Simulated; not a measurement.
# Co2Sb4, PBE: a self-consistent calculation at fixed positions

Program: an electronic-structure code (development build), plane waves with its own PAW datasets. The cell is a known structure type with other elements put in, then strained and with its atoms displaced. It was generated, and needn't be a real material.

## Input

Lengths are in Å, energies in eV and positions fractional. Keys for the starting density, mixing and convergence are left out.

```yaml
crystal:
  lattice:
    - [5.80019, 0.093919, -0.051348]
    - [0.105715, 6.583415, 0.024601]
    - [-0.027751, 0.011812, 3.252482]
  atoms:
    - { symbol: Co, position: [0.999971, 0.002649, 0.008911] }
    - { symbol: Co, position: [0.506977, 0.494483, 0.500903] }
    - { symbol: Sb, position: [0.186481, 0.353449, 0.99313] }
    - { symbol: Sb, position: [0.822883, 0.634442, 0.99476] }
    - { symbol: Sb, position: [0.671227, 0.138239, 0.504186] }
    - { symbol: Sb, position: [0.320728, 0.861874, 0.512091] }
kpoints:
  mp_grid: { grid: [3, 3, 6], shift: [0.5, 0.0, 0.5] }
magnetization:
  spin_polarized: false
scf:
  occupations: { method: fermi_dirac }
  lower_state_search: "off"
hamiltonian:
  pseudopotentials: { kind: paw }
  xc: pbe
basis:
  ecutwfc: 420
```

## Result

- Free energy: -36190.7435 eV per cell, -6031.7906 eV per atom (its zero depends on the PAW datasets)
- Energy extrapolated to zero smearing: -36190.6965 eV per cell
- Valence electrons: 94
- k-points at the start of the run: 27
- Spin: not polarised

Electrons near each atom are the smooth valence density's integral over a sphere (radii in Å: Co 1.39, Sb 1.40). The spheres may overlap, only waves up to 11 Å⁻¹ are summed, and the values aren't ionic charges.

| Atom | Electrons |
|---|---|
| Co 1 | 16.76 |
| Co 2 | 16.79 |
| Sb 3 | 13.18 |
| Sb 4 | 13.17 |
| Sb 5 | 13.21 |
| Sb 6 | 13.19 |

Long-wave Fourier components of the smooth valence density, as the integral over the cell of the density times exp(-iG·r), in electrons:

| h k l | d, Å | Re | Im |
|---|---|---|---|
| 0 1 0 | 6.581 | 0.31 | -1.46 |
| 1 0 0 | 5.797 | -0.92 | 0.09 |
| 1 1 0 | 4.421 | 16.3 | -0.35 |
| 1 -1 0 | 4.282 | 17.1 | -2.12 |
| 0 2 0 | 3.290 | 19.6 | 0.21 |
| 0 0 1 | 3.252 | -0.01 | 1.02 |
| 0 1 1 | 2.925 | 2.42 | -0.78 |
| 0 1 -1 | 2.906 | 2.95 | 0.45 |
| 1 2 0 | 2.902 | 30.3 | 0.31 |
| 2 0 0 | 2.899 | 3.38 | -0.95 |
| 1 0 -1 | 2.858 | 38.9 | 0.30 |
| 1 -2 0 | 2.823 | -29.6 | 3.17 |
| 1 0 1 | 2.815 | 39.4 | -1.45 |
| 2 1 0 | 2.685 | -18.7 | -0.32 |

This state isn't known to be the ground state. Spin polarisation was switched off, and a magnetic state may lie much lower.
